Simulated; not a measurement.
# N2H8Al2O4, a composed functional: a self-consistent calculation at fixed positions

Program: an electronic-structure code (development build), plane waves with its own PAW datasets. The cell is a known structure type with other elements put in, then strained and with its atoms displaced. It was generated, and needn't be a real material.

## Input

Lengths are in Å, energies in eV and positions fractional. Keys for the starting density, mixing and convergence are left out.

```yaml
crystal:
  lattice:
    - [6.147623, 0.037913, 0.005921]
    - [0.037913, 5.815457, 0.145128]
    - [0.003523, 0.086359, 3.458821]
  atoms:
    - { symbol: "N", position: [0.011528, 0.993733, 0.504047] }
    - { symbol: "N", position: [0.507237, 0.488656, 0.515498] }
    - { symbol: H, position: [0.045719, 0.104751, 0.324493] }
    - { symbol: H, position: [0.126389, 0.959116, 0.682635] }
    - { symbol: H, position: [0.950251, 0.90032, 0.315009] }
    - { symbol: H, position: [0.885284, 0.034085, 0.687664] }
    - { symbol: H, position: [0.543105, 0.390151, 0.696052] }
    - { symbol: H, position: [0.607399, 0.548655, 0.315925] }
    - { symbol: H, position: [0.468784, 0.608894, 0.685497] }
    - { symbol: H, position: [0.390314, 0.46264, 0.324533] }
    - { symbol: Al, position: [0.010746, 0.503059, 0.892769] }
    - { symbol: Al, position: [0.501236, 0.979956, 0.120612] }
    - { symbol: O, position: [0.356997, 0.851951, 0.907601] }
    - { symbol: O, position: [0.854822, 0.650663, 0.133973] }
    - { symbol: O, position: [0.642846, 0.145608, 0.883682] }
    - { symbol: O, position: [0.148827, 0.374273, 0.148445] }
kpoints:
  mp_grid: { grid: [3, 3, 5], shift: [0.5, 0.0, 0.5] }
magnetization:
  spin_polarized: false
scf:
  occupations: { method: fermi_dirac }
  lower_state_search: "off"
hamiltonian:
  pseudopotentials: { kind: paw }
  xc:
    exchange: { pbe: { weight: 1.0, kappa: 0.675, mu: 0.2354 } }
    correlation: lyp
basis:
  ecutwfc: 420
```

## Result

- Free energy: -4244.5435 eV per cell, -265.2840 eV per atom (its zero depends on the PAW datasets)
- Energy extrapolated to zero smearing: -4244.5435 eV per cell
- Valence electrons: 48
- k-points at the start of the run: 23
- Spin: not polarised

Electrons near each atom are the smooth valence density's integral over a sphere (radii in Å: N 1.02, H 0.66, Al 1.40, O 0.95). The spheres may overlap, only waves up to 11 Å⁻¹ are summed, and the values aren't ionic charges.

| Atom | Electrons |
|---|---|
| N 1 | 5.98 |
| N 2 | 6.03 |
| H 3 | 1.23 |
| H 4 | 1.09 |
| H 5 | 1.10 |
| H 6 | 0.93 |
| H 7 | 1.35 |
| H 8 | 1.04 |
| H 9 | 1.08 |
| H 10 | 1.00 |
| Al 11 | 5.47 |
| Al 12 | 5.75 |
| O 13 | 5.91 |
| O 14 | 5.80 |
| O 15 | 5.82 |
| O 16 | 5.90 |

Long-wave Fourier components of the smooth valence density, as its integral over the cell times exp(-iG·r), in electrons:

| h k l | d, Å | Re | Im |
|---|---|---|---|
| 1 0 0 | 6.147 | -0.37 | -0.28 |
| 0 1 0 | 5.810 | -0.42 | 0.78 |
| 1 1 0 | 4.249 | 2.26 | 0.86 |
| 1 -1 0 | 4.196 | 1.95 | -0.51 |
| 0 0 1 | 3.456 | 5.91 | -1.24 |
| 2 0 0 | 3.074 | 5.53 | -0.91 |
| 0 1 1 | 3.037 | 1.24 | 8.96 |
| 1 0 1 | 3.014 | -1.76 | -8.37 |
| 1 0 -1 | 3.010 | -0.35 | 8.26 |
| 0 1 -1 | 2.907 | 0.05 | -6.67 |
| 0 2 0 | 2.905 | 5.99 | 1.02 |
| 1 1 1 | 2.732 | -12.2 | 8.98 |
| 2 1 0 | 2.731 | -13.2 | 0.31 |
| 1 -1 -1 | 2.715 | -14.5 | 7.31 |

This state isn't known to be the ground state.
